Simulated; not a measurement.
# Rb2TiF6, r2SCAN: a self-consistent calculation at fixed positions

Program: an electronic-structure code (development build), plane waves with its own PAW datasets. The cell is a known structure type with other elements put in, then strained and with its atoms displaced. It was generated, and needn't be a real material.

## Input

Lengths are in Å, energies in eV and positions fractional. Keys for the starting density, mixing and convergence are left out.

```yaml
crystal:
  lattice:
    - [2.999935, 5.178622, 0.007737]
    - [-3.028017, 5.194836, -0.019727]
    - [0.022332, -0.005629, 4.888539]
  atoms:
    - { symbol: Rb, position: [0.323917, 0.380003, 0.690316] }
    - { symbol: Rb, position: [0.679699, 0.705519, 0.291532] }
    - { symbol: Ti, position: [0.979661, 0.984223, 0.029541] }
    - { symbol: F, position: [0.147212, 0.192702, 0.250867] }
    - { symbol: F, position: [0.700119, 0.118939, 0.210217] }
    - { symbol: F, position: [0.166226, 0.696674, 0.222346] }
    - { symbol: F, position: [0.267833, 0.875699, 0.774065] }
    - { symbol: F, position: [0.798344, 0.85014, 0.821142] }
    - { symbol: F, position: [0.802189, 0.302155, 0.75127] }
kpoints:
  mp_grid: { grid: [4, 4, 4], shift: [0.5, 0.0, 0.0] }
magnetization:
  spin_polarized: false
scf:
  occupations: { method: fermi_dirac }
  lower_state_search: "off"
hamiltonian:
  pseudopotentials: { kind: paw }
  xc: r2scan
basis:
  ecutwfc: 500
```

## Result

- Free energy: -13931.4789 eV per cell, -1547.9421 eV per atom (its zero depends on the PAW datasets)
- Energy extrapolated to zero smearing: -13931.4789 eV per cell
- Valence electrons: 72
- k-points at the start of the run: 32
- Spin: not polarised

Electrons near each atom are the smooth valence density's integral over a sphere (radii in Å: Rb 1.40, Ti 1.40, F 0.96). The spheres may overlap, only waves up to 11 Å⁻¹ are summed, and the values aren't ionic charges.

| Atom | Electrons |
|---|---|
| Rb 1 | 7.47 |
| Rb 2 | 7.48 |
| Ti 3 | 12.18 |
| F 4 | 6.67 |
| F 5 | 6.81 |
| F 6 | 6.76 |
| F 7 | 6.71 |
| F 8 | 6.73 |
| F 9 | 6.69 |

Long-wave Fourier components of the smooth valence density, as its integral over the cell times exp(-iG·r), in electrons:

| h k l | d, Å | Re | Im |
|---|---|---|---|
| 0 1 0 | 5.224 | 14.1 | 1.96 |
| 1 0 0 | 5.200 | 12.2 | 2.51 |
| 1 1 0 | 5.187 | 11.2 | 5.38 |
| 0 0 1 | 4.888 | 11.6 | -2.17 |
| 0 1 -1 | 3.586 | 11.0 | 6.05 |
| 1 0 1 | 3.574 | 9.27 | 0.24 |
| 1 1 -1 | 3.561 | 8.26 | 1.14 |
| 1 1 1 | 3.553 | 10.5 | 7.52 |
| 0 1 1 | 3.553 | 13.5 | 0.96 |
| 1 0 -1 | 3.550 | 10.3 | 6.98 |
| 1 -1 0 | 3.014 | 5.65 | 3.84 |
| 1 2 0 | 3.006 | 3.70 | -0.64 |
| 2 1 0 | 2.992 | 3.64 | -2.34 |
| 0 2 0 | 2.612 | -9.46 | 4.34 |

This state isn't known to be the ground state.
